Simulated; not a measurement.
# Mn4La2, r2SCAN: a self-consistent calculation at fixed positions

Program: an electronic-structure code (development build), plane waves with its own PAW datasets. The cell is a known structure type with other elements put in, then strained and with its atoms displaced. It was generated, and needn't be a real material.

## Input

Lengths are in Å, energies in eV and positions fractional. Keys for the starting density, mixing and convergence are left out.

```yaml
crystal:
  lattice:
    - [-0.003951, 3.912829, 3.922126]
    - [3.925367, -0.007438, 3.925612]
    - [3.920188, 3.911136, -0.002258]
  atoms:
    - { symbol: Mn, position: [0.6238, 0.580016, 0.640799] }
    - { symbol: Mn, position: [0.117099, 0.636867, 0.589947] }
    - { symbol: Mn, position: [0.659419, 0.591328, 0.085928] }
    - { symbol: Mn, position: [0.659395, 0.090299, 0.611225] }
    - { symbol: La, position: [0.023178, 0.001198, 0.953116] }
    - { symbol: La, position: [0.20822, 0.267611, 0.25402] }
kpoints:
  mp_grid: { grid: [4, 4, 4], shift: [0.5, 0.0, 0.5] }
magnetization:
  spin_polarized: false
scf:
  occupations: { method: fermi_dirac }
  lower_state_search: "off"
hamiltonian:
  pseudopotentials: { kind: paw }
  xc: r2scan
basis:
  ecutwfc: 500
```

## Result

- Free energy: -28139.0254 eV per cell, -4689.8376 eV per atom (its zero depends on the PAW datasets)
- Energy extrapolated to zero smearing: -28138.8116 eV per cell
- Valence electrons: 82
- k-points at the start of the run: 32
- Spin: not polarised

Electrons near each atom are the smooth valence density's integral over a sphere (radii in Å: Mn 1.40, La 1.40). The spheres may overlap, only waves up to 11 Å⁻¹ are summed, and the values aren't ionic charges.

| Atom | Electrons |
|---|---|
| Mn 1 | 14.34 |
| Mn 2 | 14.36 |
| Mn 3 | 14.34 |
| Mn 4 | 14.35 |
| La 5 | 8.34 |
| La 6 | 8.35 |

Long-wave Fourier components of the smooth valence density, as its integral over the cell times exp(-iG·r), in electrons:

| h k l | d, Å | Re | Im |
|---|---|---|---|
| 0 1 0 | 4.535 | -13.3 | 8.93 |
| 1 0 0 | 4.529 | -4.75 | 14.2 |
| 0 0 1 | 4.527 | -11.2 | 13.4 |
| 1 1 1 | 4.523 | -8.75 | -12.8 |
| 1 1 0 | 3.925 | 3.68 | -1.29 |
| 0 1 1 | 3.925 | -5.16 | 0.99 |
| 1 0 1 | 3.916 | -6.13 | -0.79 |
| 1 2 1 | 2.776 | 7.30 | -1.47 |
| 1 -1 0 | 2.775 | 6.28 | -3.06 |
| 1 0 -1 | 2.775 | 7.03 | 3.66 |
| 0 1 -1 | 2.774 | 5.61 | -1.43 |
| 2 1 1 | 2.770 | 6.97 | -4.09 |
| 1 1 2 | 2.769 | 6.66 | 1.92 |
| 0 2 1 | 2.368 | 12.6 | 17.6 |

This state isn't known to be the ground state.
